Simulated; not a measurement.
# BPCH4, r2SCAN: a self-consistent calculation at fixed positions

Program: an electronic-structure code (development build), plane waves with its own PAW datasets. The system is an isolated atom, molecule or cluster in a periodic box.

## Input

Lengths are in Å, energies in eV and positions fractional. Keys for the starting density, mixing and convergence are left out.

```yaml
crystal:
  lattice:
    - [15.354639, 0.0, 0.0]
    - [0.0, 13.525036, 0.0]
    - [0.0, 0.0, 16.183042]
  atoms:
    - { symbol: B, position: [0.459968752, 0.529183053, 0.570428578] }
    - { symbol: P, position: [0.551423194, 0.556470344, 0.495992203] }
    - { symbol: C, position: [0.559747929, 0.497370328, 0.41115675] }
    - { symbol: H, position: [0.473191009, 0.483784616, 0.630200179] }
    - { symbol: H, position: [0.389751016, 0.557525306, 0.558753137] }
    - { symbol: H, position: [0.610248984, 0.514186253, 0.369799821] }
    - { symbol: H, position: [0.512445434, 0.442474694, 0.396184773] }
kpoints:
  mp_grid: { grid: [1, 1, 1], shift: [0.0, 0.0, 0.0] }
magnetization:
  spin_polarized: false
scf:
  occupations: { method: fixed }
  lower_state_search: "off"
hamiltonian:
  pseudopotentials: { kind: paw }
  xc: r2scan
basis:
  ecutwfc: 500
```

## Result

- Free energy: -1228.7571 eV per cell, -175.5367 eV per atom (its zero depends on the PAW datasets)
- Valence electrons: 16
- k-points at the start of the run: 1
- Spin: not polarised

Electrons near each atom are the smooth valence density's integral over a sphere (radii in Å: B 1.15, P 1.39, C 1.06, H 0.66). The spheres may overlap, only waves up to 11 Å⁻¹ are summed, and the values aren't ionic charges.

| Atom | Electrons |
|---|---|
| B 1 | 3.21 |
| P 2 | 5.24 |
| C 3 | 4.47 |
| H 4 | 0.81 |
| H 5 | 0.82 |
| H 6 | 0.92 |
| H 7 | 0.90 |

Long-wave Fourier components of the smooth valence density, as its integral over the cell times exp(-iG·r), in electrons:

| h k l | d, Å | Re | Im |
|---|---|---|---|
| 0 0 1 | 16.183 | -13.9 | -1.15 |
| 1 0 0 | 15.355 | -14.5 | 2.18 |
| 0 1 0 | 13.525 | -14.9 | 2.15 |
| 1 0 1 | 11.139 | 14.4 | -0.90 |
| 1 0 -1 | 11.139 | 10.6 | -2.86 |
| 0 1 1 | 10.378 | 12.5 | -0.96 |
| 0 1 -1 | 10.378 | 13.3 | -3.22 |
| 1 1 0 | 10.149 | 13.3 | -3.89 |
| 1 -1 0 | 10.149 | 13.7 | -0.16 |
| 1 1 1 | 8.598 | -12.9 | 2.72 |
| 1 1 -1 | 8.598 | -9.99 | 4.39 |
| 1 -1 1 | 8.598 | -14.0 | -1.18 |
| 1 -1 -1 | 8.598 | -9.68 | 0.99 |
| 0 0 2 | 8.091 | 8.54 | 1.72 |

This state isn't known to be the ground state.
